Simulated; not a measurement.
# Ge8Li3TbCa4, PBE: a self-consistent calculation at fixed positions

Program: an electronic-structure code (development build), plane waves with its own PAW datasets. The cell is a crystal's, with a point defect. It was generated, and needn't be a real material.

## Input

Lengths are in Å, energies in eV and positions fractional. Keys for the starting density, mixing and convergence are left out.

```yaml
crystal:
  lattice:
    - [8.021057, -0.048445, 0.046963]
    - [-0.023592, 3.924903, -0.013146]
    - [0.062675, -0.036025, 10.760807]
  atoms:
    - { symbol: Ge, position: [0.65854, 0.205286, 0.676191] }
    - { symbol: Ge, position: [0.828339, 0.768199, 0.186834] }
    - { symbol: Ge, position: [0.191598, 0.278198, 0.831586] }
    - { symbol: Ge, position: [0.336616, 0.731811, 0.302607] }
    - { symbol: Li, position: [0.998168, 0.248101, 0.655527] }
    - { symbol: Li, position: [0.503178, 0.742834, 0.112612] }
    - { symbol: Tb, position: [0.484098, 0.319875, 0.875475] }
    - { symbol: Li, position: [0.00172, 0.778897, 0.389564] }
    - { symbol: Ge, position: [0.221264, 0.246334, 0.453184] }
    - { symbol: Ge, position: [0.24701, 0.727764, 0.919906] }
    - { symbol: Ge, position: [0.68653, 0.240539, 0.030123] }
    - { symbol: Ge, position: [0.791298, 0.693923, 0.53667] }
    - { symbol: Ca, position: [0.133993, 0.233183, 0.157223] }
    - { symbol: Ca, position: [0.375638, 0.731947, 0.641933] }
    - { symbol: Ca, position: [0.633514, 0.313983, 0.378904] }
    - { symbol: Ca, position: [0.859989, 0.810796, 0.843074] }
kpoints:
  mp_grid: { grid: [3, 5, 2], shift: [0.5, 0.0, 0.0] }
magnetization:
  spin_polarized: false
scf:
  occupations: { method: fermi_dirac }
  lower_state_search: "off"
hamiltonian:
  pseudopotentials: { kind: paw }
  xc: pbe
basis:
  ecutwfc: 420
```

## Result

- Free energy: -52182.5221 eV per cell, -3261.4076 eV per atom (its zero depends on the PAW datasets)
- Energy extrapolated to zero smearing: -52182.0981 eV per cell
- Valence electrons: 180
- k-points at the start of the run: 16
- Spin: not polarised

Electrons near each atom are the smooth valence density's integral over a sphere (radii in Å: Ge 1.40, Li 1.40, Tb 1.40, Ca 1.40). The spheres may overlap, only waves up to 11 Å⁻¹ are summed, and the values aren't ionic charges.

| Atom | Electrons |
|---|---|
| Ge 1 | 13.09 |
| Ge 2 | 12.75 |
| Ge 3 | 13.68 |
| Ge 4 | 12.89 |
| Li 5 | 2.81 |
| Li 6 | 2.93 |
| Tb 7 | 17.51 |
| Li 8 | 2.93 |
| Ge 9 | 12.85 |
| Ge 10 | 13.56 |
| Ge 11 | 13.04 |
| Ge 12 | 12.94 |
| Ca 13 | 8.44 |
| Ca 14 | 8.55 |
| Ca 15 | 8.55 |
| Ca 16 | 8.48 |

Long-wave Fourier components of the smooth valence density, as its integral over the cell times exp(-iG·r), in electrons:

| h k l | d, Å | Re | Im |
|---|---|---|---|
| 0 0 1 | 10.760 | 9.32 | 14.1 |
| 1 0 0 | 8.020 | -17.5 | -3.23 |
| 1 0 1 | 6.466 | -1.31 | -15.1 |
| 1 0 -1 | 6.395 | -5.64 | 6.78 |
| 0 0 2 | 5.380 | -0.41 | 20.5 |
| 1 0 2 | 4.492 | 35.6 | -3.55 |
| 1 0 -2 | 4.444 | -37.3 | 15.7 |
| 2 0 0 | 4.010 | -45.6 | -2.58 |
| 0 1 0 | 3.925 | -9.14 | -10.8 |
| 2 0 1 | 3.772 | 13.2 | -1.12 |
| 2 0 -1 | 3.743 | 0.63 | -10.6 |
| 0 1 -1 | 3.695 | -18.6 | -5.84 |
| 0 1 1 | 3.679 | 20.5 | -10.3 |
| 0 0 3 | 3.587 | -16.6 | 15.3 |

This state isn't known to be the ground state.
